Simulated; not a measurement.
# Ba4Zn2As4, r2SCAN: a self-consistent calculation at fixed positions

Program: an electronic-structure code (development build), plane waves with its own PAW datasets. The cell is a known structure type with other elements put in, then strained and with its atoms displaced. It was generated, and needn't be a real material.

## Input

Lengths are in Å, energies in eV and positions fractional. Keys for the starting density, mixing and convergence are left out.

```yaml
crystal:
  lattice:
    - [0.000435, -0.002572, 6.359889]
    - [6.728516, 0.001954, 0.00046]
    - [3.365937, 6.536261, -3.182354]
  atoms:
    - { symbol: Ba, position: [0.373912, 0.819959, 0.743543] }
    - { symbol: Ba, position: [0.686511, 0.202834, 0.316347] }
    - { symbol: Ba, position: [0.154957, 0.555034, 0.298885] }
    - { symbol: Ba, position: [0.879897, 0.450297, 0.7255] }
    - { symbol: Zn, position: [0.243738, 0.976905, 0.004529] }
    - { symbol: Zn, position: [0.779164, 0.99517, 0.024599] }
    - { symbol: As, position: [0.101691, 0.072556, 0.222835] }
    - { symbol: As, position: [0.897338, 0.903942, 0.800445] }
    - { symbol: As, position: [0.356536, 0.312872, 0.751707] }
    - { symbol: As, position: [0.633537, 0.712634, 0.18904] }
kpoints:
  mp_grid: { grid: [3, 3, 3], shift: [0.0, 0.0, 0.5] }
magnetization:
  spin_polarized: false
scf:
  occupations: { method: methfessel_paxton, width: 0.0175 }
  lower_state_search: "off"
hamiltonian:
  pseudopotentials: { kind: paw }
  xc: r2scan
basis:
  ecutwfc: 500
```

## Result

- Free energy: -49977.1511 eV per cell, -4997.7151 eV per atom (its zero depends on the PAW datasets)
- Energy extrapolated to zero smearing: -49977.1511 eV per cell
- Valence electrons: 124
- k-points at the start of the run: 14
- Spin: not polarised

Electrons near each atom are the smooth valence density's integral over a sphere (radii in Å: Ba 1.40, Zn 1.40, As 1.40). The spheres may overlap, only waves up to 11 Å⁻¹ are summed, and the values aren't ionic charges.

| Atom | Electrons |
|---|---|
| Ba 1 | 7.43 |
| Ba 2 | 7.38 |
| Ba 3 | 7.46 |
| Ba 4 | 7.40 |
| Zn 5 | 11.46 |
| Zn 6 | 11.69 |
| As 7 | 14.29 |
| As 8 | 14.30 |
| As 9 | 14.17 |
| As 10 | 14.38 |

Long-wave Fourier components of the smooth valence density, as the integral over the cell of the density times exp(-iG·r), in electrons:

| h k l | d, Å | Re | Im |
|---|---|---|---|
| 0 0 1 | 6.534 | 26.9 | -0.49 |
| 0 1 1 | 5.984 | 31.1 | 5.40 |
| 0 1 0 | 5.981 | 27.9 | 4.17 |
| 1 0 -1 | 5.720 | -2.82 | 5.05 |
| 1 0 0 | 5.717 | 8.03 | -0.25 |
| 1 1 0 | 4.622 | 2.13 | 0.21 |
| 1 -1 -1 | 4.622 | 5.50 | 0.80 |
| 1 -1 -2 | 3.775 | -26.1 | 7.00 |
| 1 1 -1 | 3.774 | 24.4 | 0.69 |
| 1 1 1 | 3.773 | -20.7 | -8.13 |
| 1 -1 0 | 3.771 | 27.8 | 2.51 |
| 0 1 2 | 3.658 | 16.6 | 2.77 |
| 0 1 -1 | 3.656 | 18.6 | 12.4 |
| 1 0 -2 | 3.595 | -3.96 | -2.71 |

This state isn't known to be the ground state.
